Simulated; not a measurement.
# Pd3S4Cs2, PBE: a self-consistent calculation at fixed positions

Program: an electronic-structure code (development build), plane waves with its own PAW datasets. The cell is a known structure type with other elements put in, then strained and with its atoms displaced. It was generated, and needn't be a real material.

## Input

Lengths are in Å, energies in eV and positions fractional. Keys for the starting density, mixing and convergence are left out.

```yaml
crystal:
  lattice:
    - [-5.471196, 0.261785, 3.063398]
    - [5.527599, -0.202774, 3.159256]
    - [-0.262683, 7.20562, 3.174123]
  atoms:
    - { symbol: Pd, position: [0.958765, 0.98189, 0.007426] }
    - { symbol: S, position: [0.730771, 0.079364, 0.231432] }
    - { symbol: S, position: [0.258932, 0.952515, 0.764735] }
    - { symbol: S, position: [0.933608, 0.256402, 0.792192] }
    - { symbol: S, position: [0.067866, 0.717986, 0.230991] }
    - { symbol: Pd, position: [0.953218, 0.457882, 0.02188] }
    - { symbol: Pd, position: [0.543367, 0.998899, 0.980656] }
    - { symbol: Cs, position: [0.617254, 0.611756, 0.719394] }
    - { symbol: Cs, position: [0.342623, 0.344065, 0.299276] }
kpoints:
  mp_grid: { grid: [4, 4, 3], shift: [0.5, 0.0, 0.5] }
magnetization:
  spin_polarized: false
scf:
  occupations: { method: fermi_dirac }
  lower_state_search: "off"
hamiltonian:
  pseudopotentials: { kind: paw }
  xc: pbe
basis:
  ecutwfc: 420
```

## Result

- Free energy: -35873.0681 eV per cell, -3985.8965 eV per atom (its zero depends on the PAW datasets)
- Energy extrapolated to zero smearing: -35873.0519 eV per cell
- Valence electrons: 96
- k-points at the start of the run: 24
- Spin: not polarised

Electrons near each atom are the smooth valence density's integral over a sphere (radii in Å: Pd 1.40, S 1.32, Cs 1.40). The spheres may overlap, only waves up to 11 Å⁻¹ are summed, and the values aren't ionic charges.

| Atom | Electrons |
|---|---|
| Pd 1 | 17.40 |
| S 2 | 5.49 |
| S 3 | 5.18 |
| S 4 | 5.74 |
| S 5 | 5.20 |
| Pd 6 | 17.48 |
| Pd 7 | 17.57 |
| Cs 8 | 6.69 |
| Cs 9 | 6.69 |

Long-wave Fourier components of the smooth valence density, as the integral over the cell of the density times exp(-iG·r), in electrons:

| h k l | d, Å | Re | Im |
|---|---|---|---|
| 0 0 1 | 7.156 | 48.9 | -0.98 |
| 1 -1 0 | 5.485 | -12.1 | 5.68 |
| 0 1 0 | 5.140 | 15.2 | -4.13 |
| 1 0 1 | 5.124 | 15.1 | 7.97 |
| 0 1 1 | 5.057 | 14.7 | 0.88 |
| 1 0 0 | 4.934 | 14.5 | 11.3 |
| 1 -1 1 | 4.539 | -17.6 | 7.82 |
| 1 -1 -1 | 4.189 | -17.1 | 4.87 |
| 1 0 2 | 3.672 | 16.1 | 4.13 |
| 0 1 -1 | 3.635 | 17.7 | -4.60 |
| 0 0 2 | 3.578 | 18.5 | -0.03 |
| 0 1 2 | 3.549 | 16.8 | 4.04 |
| 1 0 -1 | 3.469 | 16.0 | 15.7 |
| 1 -2 0 | 3.145 | -0.67 | 1.36 |

This state isn't known to be the ground state.
